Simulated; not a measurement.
# Lu2O6B2, RPBE: a self-consistent calculation at fixed positions

Program: an electronic-structure code (development build), plane waves with its own PAW datasets. The cell is a known structure type with other elements put in, at an estimated volume, with no exact symmetry. It was generated, and needn't be a real material.

## Input

Lengths are in Å, energies in eV and positions fractional. Keys for the starting density, mixing and convergence are left out.

```yaml
crystal:
  lattice:
    - [2.36781721, 4.0676146, 0.09338075]
    - [-2.48531673, 4.13545215, 0.00379813]
    - [-2.34766156, 1.46277851, 5.19807105]
  atoms:
    - { symbol: Lu, position: [0.009757, 0.003517, 0.993329] }
    - { symbol: Lu, position: [0.489312, 0.996331, 0.499883] }
    - { symbol: O, position: [0.989649, 0.771102, 0.747746] }
    - { symbol: O, position: [0.240474, 0.220377, 0.754194] }
    - { symbol: O, position: [0.520153, 0.499093, 0.752511] }
    - { symbol: O, position: [0.016776, 0.230274, 0.252317] }
    - { symbol: O, position: [0.758883, 0.754905, 0.261788] }
    - { symbol: O, position: [0.485793, 0.490546, 0.241993] }
    - { symbol: B, position: [0.258606, 0.500906, 0.73404] }
    - { symbol: B, position: [0.733789, 0.511779, 0.244321] }
kpoints:
  mp_grid: { grid: [5, 5, 4], shift: [0.5, 0.5, 0.0] }
magnetization:
  spin_polarized: false
scf:
  occupations: { method: fermi_dirac }
  lower_state_search: "off"
hamiltonian:
  pseudopotentials: { kind: paw }
  xc: rpbe
basis:
  ecutwfc: 420
```

## Result

- Free energy: -33231.3215 eV per cell, -3323.1322 eV per atom (its zero depends on the PAW datasets)
- Energy extrapolated to zero smearing: -33231.3215 eV per cell
- Valence electrons: 92
- k-points at the start of the run: 51
- Spin: not polarised

Electrons near each atom are the smooth valence density's integral over a sphere (radii in Å: Lu 1.40, O 0.95, B 1.15). The spheres may overlap, only waves up to 11 Å⁻¹ are summed, and the values aren't ionic charges.

| Atom | Electrons |
|---|---|
| Lu 1 | 23.23 |
| Lu 2 | 23.15 |
| O 3 | 5.98 |
| O 4 | 6.04 |
| O 5 | 6.10 |
| O 6 | 5.99 |
| O 7 | 6.06 |
| O 8 | 6.11 |
| B 9 | 6.36 |
| B 10 | 6.76 |

Long-wave Fourier components of the smooth valence density, as the integral over the cell of the density times exp(-iG·r), in electrons:

| h k l | d, Å | Re | Im |
|---|---|---|---|
| 0 0 1 | 5.223 | -0.20 | 0.85 |
| 0 1 1 | 4.061 | -0.46 | 0.24 |
| 1 0 0 | 4.030 | 0.43 | -2.54 |
| 1 1 0 | 3.942 | 0.68 | -4.10 |
| 0 1 0 | 3.753 | 27.4 | -0.11 |
| 1 1 1 | 3.669 | 28.3 | 1.17 |
| 1 0 -1 | 3.583 | 26.0 | -1.16 |
| 1 0 1 | 2.905 | 42.8 | 0.58 |
| 0 1 2 | 2.845 | 42.1 | 2.24 |
| 1 1 -1 | 2.798 | 41.6 | -1.11 |
| 0 0 2 | 2.611 | 4.72 | 1.62 |
| 0 1 -1 | 2.542 | -0.08 | -2.42 |
| 1 1 2 | 2.519 | -0.07 | -1.94 |
| 1 0 -2 | 2.443 | 0.07 | -3.48 |

This state isn't known to be the ground state.
